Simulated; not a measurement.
# CuBr3Cs, PBEsol +U with spin-orbit coupling: a self-consistent calculation at fixed positions

Program: an electronic-structure code (development build), plane waves with its own PAW datasets. The cell is a known structure type with other elements put in, at an estimated volume. It was generated, and needn't be a real material.

## Input

Lengths are in Å, energies in eV and positions fractional. Keys for the starting density, mixing and convergence are left out.

```yaml
crystal:
  lattice:
    - [5.33145444, 0.0, 0.0]
    - [0.0, 5.33145444, 0.0]
    - [0.0, 0.0, 5.33145444]
  atoms:
    - { symbol: Cu, position: [0.0, 0.0, 0.0] }
    - { symbol: Br, position: [0.5, 0.0, 0.0] }
    - { symbol: Br, position: [0.0, 0.5, 0.0] }
    - { symbol: Br, position: [0.0, 0.0, 0.5] }
    - { symbol: Cs, position: [0.5, 0.5, 0.5] }
kpoints:
  mp_grid: { grid: [4, 4, 4], shift: [0.5, 0.5, 0.5] }
magnetization:
  noncollinear: true
  spin_orbit: true
scf:
  occupations: { method: fermi_dirac }
hamiltonian:
  pseudopotentials: { kind: paw_fr }
  xc: pbesol
  hubbard:
    projectors: all-electron-ortho-atomic
    sites: [{ species: Cu, l: d, u_eff: 4.46 }]
basis:
  ecutwfc: 420
```

## Result

- Free energy: -20393.3856 eV per cell, -4078.6771 eV per atom (its zero depends on the PAW datasets)
- Energy extrapolated to zero smearing: -20393.3432 eV per cell
- Valence electrons: 49
- k-points at the start of the run: 4
- Spin: spinor wavefunctions, with every site's spin moment under 0.01 μB

Electrons near each atom are the smooth valence density's integral over a sphere (radii in Å: Cu 1.40, Br 1.40, Cs 1.40). The spheres may overlap, only waves up to 11 Å⁻¹ are summed, and the values aren't ionic charges.

| Atom | Electrons |
|---|---|
| Cu 1 | 18.17 |
| Br 2 | 6.00 |
| Br 3 | 6.00 |
| Br 4 | 6.00 |
| Cs 5 | 6.69 |

Eigenvalues of the Hubbard occupation matrices (spin and orbital together):

- Cu 1 3d: 0.94 0.94 0.94 0.94 1.00 1.00 1.00 1.00 1.00 1.00

Long-wave Fourier components of the smooth valence density, as the integral over the cell of the density times exp(-iG·r), in electrons:

| h k l | d, Å | Re | Im |
|---|---|---|---|
| 0 0 1 | 5.332 | 16.4 | 0.00 |
| 0 1 0 | 5.332 | 16.4 | 0.00 |
| 1 0 0 | 5.332 | 16.4 | 0.00 |
| 0 1 1 | 3.770 | 16.1 | 0.00 |
| 0 1 -1 | 3.770 | 16.1 | 0.00 |
| 1 0 1 | 3.770 | 16.1 | 0.00 |
| 1 0 -1 | 3.770 | 16.1 | 0.00 |
| 1 1 0 | 3.770 | 16.1 | 0.00 |
| 1 -1 0 | 3.770 | 16.1 | 0.00 |
| 1 1 1 | 3.078 | 2.63 | 0.00 |
| 1 1 -1 | 3.078 | 2.63 | 0.00 |
| 1 -1 1 | 3.078 | 2.63 | 0.00 |
| 1 -1 -1 | 3.078 | 2.63 | 0.00 |
| 0 0 2 | 2.666 | 22.5 | 0.00 |

This state isn't known to be the ground state.
